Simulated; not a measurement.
# NaCoZr2F10, PBE: a self-consistent calculation at fixed positions

Program: an electronic-structure code (development build), plane waves with its own PAW datasets. The cell is a crystal's, with a point defect. It was generated, and needn't be a real material.

## Input

Lengths are in Å, energies in eV and positions fractional. Keys for the starting density, mixing and convergence are left out.

```yaml
crystal:
  lattice:
    - [4.383346, 3.24997, -0.000387]
    - [4.383693, -3.250438, -0.000306]
    - [3.316319, -9.3e-05, -6.720594]
  atoms:
    - { symbol: Na, position: [0.016264, 0.017539, 0.985269] }
    - { symbol: Co, position: [0.045488, 0.977951, 0.509631] }
    - { symbol: Zr, position: [0.480883, 0.547706, 0.75394] }
    - { symbol: Zr, position: [0.508364, 0.5127, 0.219849] }
    - { symbol: F, position: [0.459788, 0.472036, 0.486156] }
    - { symbol: F, position: [0.330055, 0.645572, 0.00455] }
    - { symbol: F, position: [0.66579, 0.329127, 0.01914] }
    - { symbol: F, position: [0.261596, 0.204158, 0.36867] }
    - { symbol: F, position: [0.73441, 0.7581, 0.631926] }
    - { symbol: F, position: [0.732199, 0.742799, 0.10961] }
    - { symbol: F, position: [0.200509, 0.796619, 0.704473] }
    - { symbol: F, position: [0.213464, 0.750833, 0.306092] }
    - { symbol: F, position: [0.787844, 0.189993, 0.316092] }
    - { symbol: F, position: [0.84918, 0.233874, 0.683132] }
kpoints:
  mp_grid: { grid: [4, 4, 3], shift: [0.5, 0.5, 0.0] }
magnetization:
  spin_polarized: false
scf:
  occupations: { method: gaussian, width: 0.0679 }
  lower_state_search: "off"
hamiltonian:
  pseudopotentials: { kind: paw }
  xc: pbe
total_charge: 1
basis:
  ecutwfc: 420
```

## Result

- Free energy: -23079.5810 eV per cell, -1648.5415 eV per atom (its zero depends on the PAW datasets)
- Energy extrapolated to zero smearing: -23079.5659 eV per cell
- Valence electrons: 119
- k-points at the start of the run: 24
- Spin: not polarised

Electrons near each atom are the smooth valence density's integral over a sphere (radii in Å: Na 1.40, Co 1.39, Zr 1.40, F 0.96). The spheres may overlap, only waves up to 11 Å⁻¹ are summed, and the values aren't ionic charges.

| Atom | Electrons |
|---|---|
| Na 1 | 8.35 |
| Co 2 | 17.24 |
| Zr 3 | 10.87 |
| Zr 4 | 11.71 |
| F 5 | 6.83 |
| F 6 | 6.86 |
| F 7 | 6.82 |
| F 8 | 6.77 |
| F 9 | 6.77 |
| F 10 | 6.83 |
| F 11 | 6.91 |
| F 12 | 6.84 |
| F 13 | 6.72 |
| F 14 | 6.68 |

Long-wave Fourier components of the smooth valence density, as its integral over the cell times exp(-iG·r), in electrons:

| h k l | d, Å | Re | Im |
|---|---|---|---|
| 0 0 1 | 6.720 | -12.4 | -4.23 |
| 0 1 0 | 5.010 | -1.06 | 9.51 |
| 1 0 0 | 5.009 | -0.95 | -1.39 |
| 0 1 1 | 4.702 | -19.8 | 6.07 |
| 1 0 1 | 4.702 | -13.7 | 14.6 |
| 1 1 1 | 4.329 | 1.20 | 3.19 |
| 1 1 0 | 3.931 | 58.7 | -5.56 |
| 0 1 -1 | 3.564 | -4.98 | 1.82 |
| 1 0 -1 | 3.564 | -7.74 | 3.53 |
| 1 1 2 | 3.405 | 3.01 | 6.06 |
| 0 0 2 | 3.360 | 7.43 | -8.25 |
| 1 -1 0 | 3.250 | 28.4 | 0.08 |
| 0 1 2 | 3.246 | 31.3 | 0.34 |
| 1 0 2 | 3.246 | 32.3 | -1.62 |

This state isn't known to be the ground state.
